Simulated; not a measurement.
# Fe2Ni2O8, r2SCAN: a self-consistent calculation at fixed positions

Program: an electronic-structure code (development build), plane waves with its own PAW datasets. The cell is a known structure type with other elements put in, at an estimated volume. It was generated, and needn't be a real material.

## Input

Lengths are in Å, energies in eV and positions fractional. Keys for the starting density, mixing and convergence are left out.

```yaml
crystal:
  lattice:
    - [2.62424014, 4.03156868, 0.0]
    - [2.62424014, -4.03156868, 0.0]
    - [0.0, 0.0, -6.40207377]
  atoms:
    - { symbol: Fe, position: [0.0, 0.0, 0.0] }
    - { symbol: Fe, position: [0.0, 0.0, 0.5] }
    - { symbol: Ni, position: [0.355, 0.645, 0.75] }
    - { symbol: Ni, position: [0.645, 0.355, 0.25] }
    - { symbol: O, position: [0.24, 0.76, 0.97] }
    - { symbol: O, position: [0.76, 0.24, 0.47] }
    - { symbol: O, position: [0.76, 0.24, 0.03] }
    - { symbol: O, position: [0.24, 0.76, 0.53] }
    - { symbol: O, position: [0.24, 0.28, 0.75] }
    - { symbol: O, position: [0.76, 0.72, 0.25] }
    - { symbol: O, position: [0.28, 0.24, 0.25] }
    - { symbol: O, position: [0.72, 0.76, 0.75] }
kpoints:
  mp_grid: { grid: [4, 4, 3], shift: [0.0, 0.0, 0.5] }
magnetization:
  spin_polarized: false
scf:
  occupations: { method: fermi_dirac }
  lower_state_search: "off"
hamiltonian:
  pseudopotentials: { kind: paw }
  xc: r2scan
basis:
  ecutwfc: 500
```

## Result

- Free energy: -25194.2417 eV per cell, -2099.5201 eV per atom (its zero depends on the PAW datasets)
- Energy extrapolated to zero smearing: -25194.0667 eV per cell
- Valence electrons: 116
- k-points at the start of the run: 14
- Spin: not polarised

Electrons near each atom are the smooth valence density's integral over a sphere (radii in Å: Fe 1.40, Ni 1.38, O 0.95). The spheres may overlap, only waves up to 11 Å⁻¹ are summed, and the values aren't ionic charges.

| Atom | Electrons |
|---|---|
| Fe 1 | 15.80 |
| Fe 2 | 15.80 |
| Ni 3 | 20.57 |
| Ni 4 | 20.57 |
| O 5 | 5.61 |
| O 6 | 5.61 |
| O 7 | 5.61 |
| O 8 | 5.61 |
| O 9 | 5.73 |
| O 10 | 5.73 |
| O 11 | 5.73 |
| O 12 | 5.73 |

Long-wave Fourier components of the smooth valence density, as its integral over the cell times exp(-iG·r), in electrons:

| h k l | d, Å | Re | Im |
|---|---|---|---|
| 0 1 0 | 4.399 | 7.73 | 0.00 |
| 1 0 0 | 4.399 | 7.73 | 0.00 |
| 1 -1 0 | 4.032 | 17.7 | 0.00 |
| 0 1 1 | 3.625 | -26.4 | 0.00 |
| 0 1 -1 | 3.625 | 26.4 | 0.00 |
| 1 0 1 | 3.625 | 26.4 | 0.00 |
| 1 0 -1 | 3.625 | -26.4 | 0.00 |
| 1 -1 1 | 3.412 | -31.3 | 0.00 |
| 1 -1 -1 | 3.412 | 31.3 | 0.00 |
| 0 0 2 | 3.201 | -5.41 | 0.00 |
| 1 1 0 | 2.624 | 45.6 | 0.00 |
| 0 1 2 | 2.588 | 37.7 | 0.00 |
| 0 1 -2 | 2.588 | 37.7 | 0.00 |
| 1 0 2 | 2.588 | 37.7 | 0.00 |

This state isn't known to be the ground state.
